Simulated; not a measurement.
# Cd6As4, PBE: a self-consistent calculation at fixed positions

Program: an electronic-structure code (development build), plane waves with its own PAW datasets. The cell is disordered. It was generated, and needn't be a real material.

## Input

Lengths are in Å, energies in eV and positions fractional. Keys for the starting density, mixing and convergence are left out.

```yaml
crystal:
  lattice:
    - [7.449887, -0.612872, 0.755133]
    - [-0.601156, 4.970834, 0.973835]
    - [-0.294546, -0.952025, 7.211498]
  atoms:
    - { symbol: Cd, position: [0.341918, 0.2533, 0.990437] }
    - { symbol: Cd, position: [0.112381, 0.676055, 0.101374] }
    - { symbol: Cd, position: [0.124164, 0.16744, 0.409129] }
    - { symbol: Cd, position: [0.677947, 0.530034, 0.568151] }
    - { symbol: Cd, position: [0.842589, 0.037359, 0.820747] }
    - { symbol: Cd, position: [0.082093, 0.628733, 0.670277] }
    - { symbol: As, position: [0.446741, 0.805432, 0.803064] }
    - { symbol: As, position: [0.798404, 0.90737, 0.232836] }
    - { symbol: As, position: [0.492002, 0.029431, 0.425192] }
    - { symbol: As, position: [0.718521, 0.397583, 0.103357] }
kpoints:
  mp_grid: { grid: [3, 4, 3], shift: [0.5, 0.0, 0.5] }
magnetization:
  spin_polarized: false
scf:
  occupations: { method: fermi_dirac }
  lower_state_search: "off"
hamiltonian:
  pseudopotentials: { kind: paw }
  xc: pbe
basis:
  ecutwfc: 420
```

## Result

- Free energy: -68949.4186 eV per cell, -6894.9419 eV per atom (its zero depends on the PAW datasets)
- Energy extrapolated to zero smearing: -68949.3377 eV per cell
- Valence electrons: 180
- k-points at the start of the run: 19
- Spin: not polarised

Electrons near each atom are the smooth valence density's integral over a sphere (radii in Å: Cd 1.40, As 1.40). The spheres may overlap, only waves up to 11 Å⁻¹ are summed, and the values aren't ionic charges.

| Atom | Electrons |
|---|---|
| Cd 1 | 18.59 |
| Cd 2 | 18.61 |
| Cd 3 | 18.59 |
| Cd 4 | 18.58 |
| Cd 5 | 18.59 |
| Cd 6 | 18.61 |
| As 7 | 13.78 |
| As 8 | 13.81 |
| As 9 | 13.69 |
| As 10 | 13.73 |

Long-wave Fourier components of the smooth valence density, as its integral over the cell times exp(-iG·r), in electrons:

| h k l | d, Å | Re | Im |
|---|---|---|---|
| 1 0 0 | 7.369 | 9.77 | 4.02 |
| 0 0 1 | 7.239 | 4.71 | 5.38 |
| 1 0 1 | 5.394 | -0.32 | -10.9 |
| 0 1 0 | 5.004 | 5.82 | 3.96 |
| 1 0 -1 | 4.961 | 1.18 | -2.01 |
| 1 -1 0 | 4.543 | -1.15 | -9.80 |
| 0 1 1 | 4.280 | -17.8 | -9.87 |
| 0 1 -1 | 3.970 | 13.1 | 5.64 |
| 1 -1 -1 | 3.886 | 8.28 | 11.9 |
| 1 1 0 | 3.827 | -7.61 | 12.7 |
| 1 -1 1 | 3.811 | -18.8 | -9.79 |
| 2 0 0 | 3.684 | -10.7 | -16.9 |
| 0 0 2 | 3.619 | 7.69 | -8.45 |
| 1 1 1 | 3.540 | 14.3 | 43.0 |

This state isn't known to be the ground state.
